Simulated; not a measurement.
# Os2B4, r2SCAN +U: a self-consistent calculation at fixed positions

Program: an electronic-structure code (development build), plane waves with its own PAW datasets. The cell is strained, with displaced atoms. It was generated, and needn't be a real material.

## Input

Lengths are in Å, energies in eV and positions fractional. Keys for the starting density, mixing and convergence are left out.

```yaml
crystal:
  lattice:
    - [4.926612, -0.010845, -0.011775]
    - [-0.00665, 2.80451, -0.060918]
    - [-0.010246, -0.086455, 4.122552]
  atoms:
    - { symbol: Os, position: [0.02814, 0.936627, 0.135478] }
    - { symbol: Os, position: [0.485131, 0.486381, 0.914077] }
    - { symbol: B, position: [0.803605, 0.985186, 0.669915] }
    - { symbol: B, position: [0.161227, 0.961201, 0.662076] }
    - { symbol: B, position: [0.300107, 0.506153, 0.394316] }
    - { symbol: B, position: [0.702746, 0.513968, 0.318265] }
kpoints:
  mp_grid: { grid: [4, 6, 5], shift: [0.0, 0.5, 0.5] }
magnetization:
  spin_polarized: false
scf:
  occupations: { method: fermi_dirac }
  lower_state_search: "off"
hamiltonian:
  pseudopotentials: { kind: paw }
  xc: r2scan
  hubbard:
    projectors: all-electron-ortho-atomic
    sites: [{ species: Os, l: d, u_eff: 1.84 }]
basis:
  ecutwfc: 500
```

## Result

- Free energy: -23416.5008 eV per cell, -3902.7501 eV per atom (its zero depends on the PAW datasets)
- Energy extrapolated to zero smearing: -23416.4716 eV per cell
- Valence electrons: 44
- k-points at the start of the run: 60
- Spin: not polarised

Electrons near each atom are the smooth valence density's integral over a sphere (radii in Å: Os 1.40, B 1.15). The spheres may overlap, only waves up to 11 Å⁻¹ are summed, and the values aren't ionic charges.

| Atom | Electrons |
|---|---|
| Os 1 | 15.50 |
| Os 2 | 15.39 |
| B 3 | 3.03 |
| B 4 | 3.37 |
| B 5 | 3.26 |
| B 6 | 3.18 |

Eigenvalues of the Hubbard occupation matrices (for one spin):

- Os 1 5d: 0.57 0.64 0.70 0.75 0.76
- Os 2 5d: 0.59 0.65 0.67 0.75 0.78

Long-wave Fourier components of the smooth valence density, as the integral over the cell of the density times exp(-iG·r), in electrons:

| h k l | d, Å | Re | Im |
|---|---|---|---|
| 1 0 0 | 4.926 | 0.41 | -3.24 |
| 0 0 1 | 4.120 | 13.5 | -2.40 |
| 1 0 -1 | 3.168 | -1.59 | 8.90 |
| 1 0 1 | 3.152 | -2.65 | -11.5 |
| 0 1 0 | 2.803 | -0.66 | 3.18 |
| 2 0 0 | 2.463 | 11.2 | -1.44 |
| 1 -1 0 | 2.441 | 14.3 | -3.87 |
| 1 1 0 | 2.431 | 15.2 | 3.02 |
| 0 1 -1 | 2.365 | -3.69 | 6.41 |
| 0 1 1 | 2.272 | 0.56 | -4.24 |
| 1 -1 1 | 2.133 | 5.18 | -2.83 |
| 1 1 -1 | 2.131 | 7.94 | 2.43 |
| 2 0 -1 | 2.119 | 11.2 | 0.55 |
| 2 0 1 | 2.110 | 7.17 | -1.44 |

This state isn't known to be the ground state.
